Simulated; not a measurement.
# I, PBE: a self-consistent calculation at fixed positions

Program: an electronic-structure code (development build), plane waves with its own PAW datasets. The system is an isolated atom, molecule or cluster in a periodic box.

## Input

Lengths are in Å, energies in eV and positions fractional. Keys for the starting density, mixing and convergence are left out.

```yaml
crystal:
  lattice:
    - [10.059313, 0.0, 0.0]
    - [0.0, 10.059313, 0.0]
    - [0.0, 0.0, 10.059313]
  atoms:
    - { symbol: I, position: [0.5, 0.5, 0.5], spin: 1.0 }
kpoints:
  mp_grid: { grid: [1, 1, 1], shift: [0.0, 0.0, 0.0] }
magnetization:
  spin_polarized: true
scf:
  occupations: { method: gaussian, width: 0.0408 }
hamiltonian:
  pseudopotentials: { kind: paw }
  xc: pbe
basis:
  ecutwfc: 420
```

## Result

- Free energy: -7511.5962 eV per cell, -7511.5962 eV per atom (its zero depends on the PAW datasets)
- Energy extrapolated to zero smearing: -7511.5955 eV per cell
- Valence electrons: 17
- k-points at the start of the run: 1 (the crystal's symmetry wasn't imposed)
- Spin: collinear
- Total spin moment of the cell: about 1.0 μB

Electrons near each atom are the smooth valence density's integral over a sphere (radii in Å: I 1.40). The spheres may overlap, only waves up to 11 Å⁻¹ are summed, and the values aren't ionic charges. The spin moments are the program's own, from other spheres that don't overlap.

| Atom | Electrons | Spin moment, μB |
|---|---|---|
| I 1 | 14.88 | 1.00 |

Long-wave Fourier components of the smooth valence density, as its integral over the cell times exp(-iG·r), in electrons:

| h k l | d, Å | Re | Im |
|---|---|---|---|
| 0 0 1 | 10.059 | -16.1 | 0.00 |
| 0 1 0 | 10.059 | -16.1 | 0.00 |
| 1 0 0 | 10.059 | -16.1 | 0.00 |
| 0 1 1 | 7.113 | 15.1 | 0.00 |
| 0 1 -1 | 7.113 | 15.3 | 0.00 |
| 1 0 1 | 7.113 | 15.3 | 0.00 |
| 1 0 -1 | 7.113 | 15.1 | 0.00 |
| 1 1 0 | 7.113 | 15.1 | 0.00 |
| 1 -1 0 | 7.113 | 15.3 | 0.00 |
| 1 1 1 | 5.808 | -14.4 | 0.00 |
| 1 1 -1 | 5.808 | -14.4 | 0.00 |
| 1 -1 1 | 5.808 | -14.6 | 0.00 |
| 1 -1 -1 | 5.808 | -14.4 | 0.00 |
| 0 0 2 | 5.030 | 13.7 | 0.00 |

This state isn't known to be the ground state.
